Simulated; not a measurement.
# BrH6, r2SCANh: a self-consistent calculation at fixed positions

Program: an electronic-structure code (development build), plane waves with its own PAW datasets. The system is an isolated atom, molecule or cluster in a periodic box.

## Input

Lengths are in Å, energies in eV and positions fractional. Keys for the starting density, mixing and convergence are left out.

```yaml
crystal:
  lattice:
    - [12.554589, 0.0, 0.0]
    - [0.0, 11.78902, 0.0]
    - [0.0, 0.0, 12.148608]
  atoms:
    - { symbol: Br, position: [0.500833803, 0.499320748, 0.504477786], spin: 1.0 }
    - { symbol: H, position: [0.382200133, 0.498654539, 0.492221938] }
    - { symbol: H, position: [0.4957794, 0.601707621, 0.563257351] }
    - { symbol: H, position: [0.617799867, 0.504153724, 0.51698553] }
    - { symbol: H, position: [0.507465666, 0.398292379, 0.441240429] }
    - { symbol: H, position: [0.505059237, 0.567615741, 0.395173774] }
    - { symbol: H, position: [0.492563331, 0.429641722, 0.604826226] }
kpoints:
  mp_grid: { grid: [1, 1, 1], shift: [0, 0, 0] }
magnetization:
  spin_polarized: true
scf:
  occupations: { method: fermi_dirac, width: 0.069 }
hamiltonian:
  pseudopotentials: { kind: paw }
  xc: r2scanh
basis:
  ecutwfc: 500
```

## Result

- Free energy: -2877.2504 eV per cell, -411.0358 eV per atom (its zero depends on the PAW datasets)
- Valence electrons: 13
- k-points at the start of the run: 1
- Spin: collinear
- Total spin moment of the cell: about 1.0 μB

Electrons near each atom are the smooth valence density's integral over a sphere (radii in Å: Br 1.40, H 0.66). The spheres may overlap, only waves up to 11 Å⁻¹ are summed, and the values aren't ionic charges. The spin moments are the program's own, from other spheres that don't overlap.

| Atom | Electrons | Spin moment, μB |
|---|---|---|
| Br 1 | 7.49 | 0.06 |
| H 2 | 0.76 | 0.03 |
| H 3 | 0.83 | 0.04 |
| H 4 | 0.77 | 0.03 |
| H 5 | 0.81 | 0.04 |
| H 6 | 0.72 | 0.03 |
| H 7 | 0.77 | 0.02 |

Long-wave Fourier components of the smooth valence density, as its integral over the cell times exp(-iG·r), in electrons:

| h k l | d, Å | Re | Im |
|---|---|---|---|
| 1 0 0 | 12.555 | -11.9 | 0.03 |
| 0 0 1 | 12.149 | -11.8 | 0.23 |
| 0 1 0 | 11.789 | -11.8 | -0.01 |
| 1 0 1 | 8.730 | 10.7 | -0.24 |
| 1 0 -1 | 8.730 | 10.8 | 0.18 |
| 1 1 0 | 8.594 | 10.7 | -0.01 |
| 1 -1 0 | 8.594 | 10.7 | -0.04 |
| 0 1 1 | 8.460 | 10.8 | -0.20 |
| 0 1 -1 | 8.460 | 10.7 | 0.23 |
| 1 1 1 | 7.016 | -9.78 | 0.19 |
| 1 1 -1 | 7.016 | -9.72 | -0.18 |
| 1 -1 1 | 7.016 | -9.65 | 0.25 |
| 1 -1 -1 | 7.016 | -9.88 | -0.15 |
| 2 0 0 | 6.277 | 9.23 | -0.06 |

This state isn't known to be the ground state.
